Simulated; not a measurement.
# Co2Sc2, PBE: a self-consistent calculation at fixed positions

Program: an electronic-structure code (development build), plane waves with its own PAW datasets. The cell is strained, with displaced atoms. It was generated, and needn't be a real material.

## Input

Lengths are in Å, energies in eV and positions fractional. Keys for the starting density, mixing and convergence are left out.

```yaml
crystal:
  lattice:
    - [3.033172, -0.04309, -3.162911]
    - [-0.064428, 3.092025, -0.021338]
    - [3.199998, -0.085766, 3.329737]
  atoms:
    - { symbol: Co, position: [0.011065, 0.979975, 0.005873] }
    - { symbol: Co, position: [0.492777, 0.010014, 0.511261] }
    - { symbol: Sc, position: [0.995772, 0.499302, 0.489511] }
    - { symbol: Sc, position: [0.500139, 0.492642, 0.000174] }
kpoints:
  mp_grid: { grid: [4, 6, 4], shift: [0.5, 0.5, 0.5] }
magnetization:
  spin_polarized: false
scf:
  occupations: { method: fermi_dirac }
  lower_state_search: "off"
hamiltonian:
  pseudopotentials: { kind: paw }
  xc: pbe
basis:
  ecutwfc: 420
```

## Result

- Free energy: -14525.2570 eV per cell, -3631.3142 eV per atom (its zero depends on the PAW datasets)
- Energy extrapolated to zero smearing: -14525.2206 eV per cell
- Valence electrons: 56
- k-points at the start of the run: 48
- Spin: not polarised

Electrons near each atom are the smooth valence density's integral over a sphere (radii in Å: Co 1.39, Sc 1.40). The spheres may overlap, only waves up to 11 Å⁻¹ are summed, and the values aren't ionic charges.

| Atom | Electrons |
|---|---|
| Co 1 | 16.64 |
| Co 2 | 16.64 |
| Sc 3 | 9.75 |
| Sc 4 | 9.74 |

Long-wave Fourier components of the smooth valence density, as its integral over the cell times exp(-iG·r), in electrons:

| h k l | d, Å | Re | Im |
|---|---|---|---|
| 0 0 1 | 4.612 | 0.05 | -0.06 |
| 1 0 0 | 4.378 | -0.02 | -1.47 |
| 1 0 -1 | 3.243 | 12.7 | 1.37 |
| 1 0 1 | 3.111 | 12.6 | -2.30 |
| 0 1 0 | 3.090 | 12.5 | 0.47 |
| 0 1 -1 | 2.614 | -0.16 | 1.20 |
| 1 -1 0 | 2.550 | -0.16 | -3.85 |
| 0 1 1 | 2.522 | 0.05 | 2.66 |
| 1 1 0 | 2.500 | -0.02 | 0.92 |
| 0 0 2 | 2.306 | 30.9 | -1.67 |
| 1 1 -1 | 2.250 | 30.3 | 1.59 |
| 1 -1 1 | 2.239 | 30.0 | -1.83 |
| 1 -1 -1 | 2.224 | 29.8 | -0.20 |
| 2 0 0 | 2.189 | 29.5 | -0.26 |

This state isn't known to be the ground state.
